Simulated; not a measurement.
# Zn2Au2, a composed functional: a self-consistent calculation at fixed positions

Program: an electronic-structure code (development build), plane waves with its own PAW datasets. The cell is a known structure type with other elements put in, then strained and with its atoms displaced. It was generated, and needn't be a real material.

## Input

Lengths are in Å, energies in eV and positions fractional. Keys for the starting density, mixing and convergence are left out.

```yaml
crystal:
  lattice:
    - [4.289865, 0.004656, -0.010792]
    - [0.004656, 4.333555, 0.002835]
    - [-0.008807, 0.002313, 3.535338]
  atoms:
    - { symbol: Zn, position: [0.001243, 0.538881, 0.593822] }
    - { symbol: Zn, position: [0.543968, 0.031355, 0.557981] }
    - { symbol: Au, position: [0.986269, 0.00546, 0.015213] }
    - { symbol: Au, position: [0.486381, 0.463603, 0.997694] }
kpoints:
  mp_grid: { grid: [4, 4, 5], shift: [0.0, 0.0, 0.5] }
magnetization:
  spin_polarized: false
scf:
  occupations: { method: cold, width: 0.0507 }
  lower_state_search: "off"
hamiltonian:
  pseudopotentials: { kind: paw }
  xc: { exchange: { pbe: 0.25, rpbe: 0.75 }, correlation: pbesol }
basis:
  ecutwfc: 420
```

## Result

- Free energy: -33008.8714 eV per cell, -8252.2178 eV per atom (its zero depends on the PAW datasets)
- Energy extrapolated to zero smearing: -33008.8713 eV per cell
- Valence electrons: 62
- k-points at the start of the run: 42
- Spin: not polarised

Electrons near each atom are the smooth valence density's integral over a sphere (radii in Å: Zn 1.40, Au 1.40). The spheres may overlap, only waves up to 11 Å⁻¹ are summed, and the values aren't ionic charges.

| Atom | Electrons |
|---|---|
| Zn 1 | 11.33 |
| Zn 2 | 11.38 |
| Au 3 | 17.94 |
| Au 4 | 17.98 |

Long-wave Fourier components of the smooth valence density, as its integral over the cell times exp(-iG·r), in electrons:

| h k l | d, Å | Re | Im |
|---|---|---|---|
| 0 1 0 | 4.333 | 0.48 | -3.43 |
| 1 0 0 | 4.290 | 0.37 | 2.63 |
| 0 0 1 | 3.535 | 10.4 | 7.33 |
| 1 1 0 | 3.052 | 7.41 | 10.4 |
| 1 -1 0 | 3.045 | 6.84 | -1.59 |
| 0 1 1 | 2.741 | -1.16 | -5.65 |
| 0 1 -1 | 2.738 | -0.14 | -0.23 |
| 1 0 -1 | 2.735 | 1.14 | -2.50 |
| 1 0 1 | 2.721 | -0.14 | -1.44 |
| 1 1 -1 | 2.313 | 30.9 | 5.45 |
| 1 -1 -1 | 2.312 | 28.9 | 7.73 |
| 1 1 1 | 2.307 | 26.5 | -8.13 |
| 1 -1 1 | 2.302 | 30.4 | -6.39 |
| 0 2 0 | 2.167 | 27.4 | -2.82 |

This state isn't known to be the ground state.
